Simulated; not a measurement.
# LaS2Rb, PBE: a self-consistent calculation at fixed positions

Program: an electronic-structure code (development build), plane waves with its own PAW datasets. The cell is strained, with displaced atoms. It was generated, and needn't be a real material.

## Input

Lengths are in Å, energies in eV and positions fractional. Keys for the starting density, mixing and convergence are left out.

```yaml
crystal:
  lattice:
    - [4.376605, 0.008829, -0.023825]
    - [-2.180656, 3.71543, -0.016721]
    - [-2.228143, 1.176708, 7.715682]
  atoms:
    - { symbol: La, position: [0.489768, 0.52281, 0.457757] }
    - { symbol: S, position: [0.193161, 0.755963, 0.677132] }
    - { symbol: S, position: [0.73905, 0.261664, 0.326525] }
    - { symbol: Rb, position: [0.03612, 0.039122, 0.993626] }
kpoints:
  mp_grid: { grid: [5, 5, 3], shift: [0.5, 0.5, 0.0] }
magnetization:
  spin_polarized: false
scf:
  occupations: { method: fermi_dirac }
  lower_state_search: "off"
hamiltonian:
  pseudopotentials: { kind: paw }
  xc: pbe
basis:
  ecutwfc: 420
```

## Result

- Free energy: -11328.2356 eV per cell, -2832.0589 eV per atom (its zero depends on the PAW datasets)
- Energy extrapolated to zero smearing: -11328.2356 eV per cell
- Valence electrons: 32
- k-points at the start of the run: 38
- Spin: not polarised

Electrons near each atom are the smooth valence density's integral over a sphere (radii in Å: La 1.40, S 1.32, Rb 1.40). The spheres may overlap, only waves up to 11 Å⁻¹ are summed, and the values aren't ionic charges.

| Atom | Electrons |
|---|---|
| La 1 | 8.29 |
| S 2 | 5.28 |
| S 3 | 5.52 |
| Rb 4 | 7.46 |

Long-wave Fourier components of the smooth valence density, as its integral over the cell times exp(-iG·r), in electrons:

| h k l | d, Å | Re | Im |
|---|---|---|---|
| 0 0 1 | 7.712 | -6.08 | -1.91 |
| 0 0 2 | 3.856 | 5.72 | 3.44 |
| 1 0 0 | 3.719 | 0.74 | -1.29 |
| 1 -1 -1 | 3.718 | 2.27 | 0.90 |
| 0 1 0 | 3.681 | -0.38 | -0.51 |
| 1 0 -1 | 3.610 | 3.53 | -3.92 |
| 1 -1 0 | 3.579 | 3.46 | -0.74 |
| 0 1 1 | 3.525 | 3.89 | 0.00 |
| 1 -1 -2 | 3.158 | 12.5 | -0.45 |
| 0 1 -1 | 3.151 | 13.6 | -3.22 |
| 1 0 1 | 3.139 | 13.2 | 1.56 |
| 1 0 -2 | 2.952 | 4.00 | 1.42 |
| 1 -1 1 | 2.918 | 3.31 | -0.78 |
| 0 1 2 | 2.878 | 4.43 | -2.39 |

This state isn't known to be the ground state.
